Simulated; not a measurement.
# InNi2Ge3, r2SCAN: a self-consistent calculation at fixed positions

Program: an electronic-structure code (development build), plane waves with its own PAW datasets. The cell is a crystal's, with a point defect. It was generated, and needn't be a real material.

## Input

Lengths are in Å, energies in eV and positions fractional. Keys for the starting density, mixing and convergence are left out.

```yaml
crystal:
  lattice:
    - [0.012615, 4.337457, -0.022505]
    - [4.2783, 0.012615, -0.010961]
    - [2.158589, 2.201998, -5.113501]
  atoms:
    - { symbol: In, position: [0.95431, 0.008325, 0.010156] }
    - { symbol: Ni, position: [0.744325, 0.241828, 0.49806] }
    - { symbol: Ni, position: [0.237205, 0.749054, 0.500071] }
    - { symbol: Ge, position: [0.377191, 0.364738, 0.261081] }
    - { symbol: Ge, position: [0.626589, 0.586388, 0.729049] }
    - { symbol: Ge, position: [0.559657, 0.037083, 0.91339] }
kpoints:
  mp_grid: { grid: [5, 5, 4], shift: [0.0, 0.5, 0.5] }
magnetization:
  spin_polarized: false
scf:
  occupations: { method: fermi_dirac }
  lower_state_search: "off"
hamiltonian:
  pseudopotentials: { kind: paw }
  xc: r2scan
basis:
  ecutwfc: 500
```

## Result

- Free energy: -30204.9909 eV per cell, -5034.1651 eV per atom (its zero depends on the PAW datasets)
- Energy extrapolated to zero smearing: -30204.9483 eV per cell
- Valence electrons: 91
- k-points at the start of the run: 50
- Spin: not polarised

Electrons near each atom are the smooth valence density's integral over a sphere (radii in Å: In 1.40, Ni 1.38, Ge 1.40). The spheres may overlap, only waves up to 11 Å⁻¹ are summed, and the values aren't ionic charges.

| Atom | Electrons |
|---|---|
| In 1 | 12.01 |
| Ni 2 | 18.00 |
| Ni 3 | 17.63 |
| Ge 4 | 13.05 |
| Ge 5 | 13.50 |
| Ge 6 | 14.39 |

Long-wave Fourier components of the smooth valence density, as its integral over the cell times exp(-iG·r), in electrons:

| h k l | d, Å | Re | Im |
|---|---|---|---|
| 0 0 1 | 5.096 | -14.1 | 5.34 |
| 1 0 1 | 4.006 | -16.4 | -0.13 |
| 1 0 0 | 3.976 | -16.5 | 6.92 |
| 0 1 1 | 3.952 | 6.62 | 0.03 |
| 0 1 0 | 3.938 | 3.88 | -5.61 |
| 1 1 1 | 3.055 | -10.8 | 2.73 |
| 1 -1 0 | 3.037 | -10.9 | -0.11 |
| 1 0 2 | 2.688 | 15.2 | -4.07 |
| 0 1 2 | 2.667 | 29.0 | 9.05 |
| 1 0 -1 | 2.661 | 14.0 | 8.88 |
| 0 1 -1 | 2.654 | 25.5 | -4.69 |
| 1 1 2 | 2.633 | 19.0 | -1.94 |
| 1 -1 1 | 2.613 | 23.2 | -0.74 |
| 1 1 0 | 2.607 | 26.0 | 9.08 |

This state isn't known to be the ground state.
